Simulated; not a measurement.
# NCu3, PBE0: a self-consistent calculation at fixed positions

Program: an electronic-structure code (development build), plane waves with its own PAW datasets. The cell matches entry 1010167 of the Crystallography Open Database, at 1.054 times its volume per atom.

## Input

Lengths are in Å, energies in eV and positions fractional. Keys for the starting density, mixing and convergence are left out.

```yaml
crystal:
  lattice:
    - [3.874817, 0.0, 0.0]
    - [0.0, 3.874817, 0.0]
    - [0.0, 0.0, 3.874817]
  atoms:
    - { symbol: "N", position: [0.0, 0.0, 0.0] }
    - { symbol: Cu, position: [0.5, 0.0, 0.0], spin: 1.0 }
    - { symbol: Cu, position: [0.0, 0.5, 0.0], spin: 1.0 }
    - { symbol: Cu, position: [0.0, 0.0, 0.5], spin: 1.0 }
kpoints:
  mp_grid: { grid: [3, 3, 3], shift: [0, 0, 0] }
magnetization:
  spin_polarized: true
scf:
  occupations: { method: fermi_dirac }
hamiltonian:
  pseudopotentials: { kind: paw }
  xc: pbe0
basis:
  ecutwfc: 420
```

## Result

The hybrid ran on the mesh above. Its free energy and density were then corrected to a 5×5×5 mesh, by adding the change that a PBE run showed between the two meshes.

- Free energy: -20255.9268 eV per cell, -5063.9817 eV per atom (its zero depends on the PAW datasets)
- Valence electrons: 62
- k-points at the start of the run: 4
- Spin: collinear, with every site's spin moment under 0.01 μB

Electrons near each atom are the smooth valence density's integral over a sphere (radii in Å: N 1.02, Cu 1.40). The spheres may overlap, only waves up to 11 Å⁻¹ are summed, and the values aren't ionic charges.

| Atom | Electrons |
|---|---|
| N 1 | 5.02 |
| Cu 2 | 18.92 |
| Cu 3 | 18.92 |
| Cu 4 | 18.92 |

Long-wave Fourier components of the smooth valence density, as its integral over the cell times exp(-iG·r), in electrons:

| h k l | d, Å | Re | Im |
|---|---|---|---|
| 0 0 1 | 3.875 | 20.0 | 0.00 |
| 0 1 0 | 3.875 | 20.0 | 0.00 |
| 1 0 0 | 3.875 | 20.0 | 0.00 |
| 0 1 1 | 2.740 | -10.9 | 0.00 |
| 0 1 -1 | 2.740 | -10.9 | 0.00 |
| 1 0 1 | 2.740 | -10.9 | 0.00 |
| 1 0 -1 | 2.740 | -10.9 | 0.00 |
| 1 1 0 | 2.740 | -10.9 | 0.00 |
| 1 -1 0 | 2.740 | -10.9 | 0.00 |
| 1 1 1 | 2.237 | -34.9 | 0.00 |
| 1 1 -1 | 2.237 | -34.9 | 0.00 |
| 1 -1 1 | 2.237 | -34.9 | 0.00 |
| 1 -1 -1 | 2.237 | -34.9 | 0.00 |
| 0 0 2 | 1.937 | 35.4 | 0.00 |

This state isn't known to be the ground state.
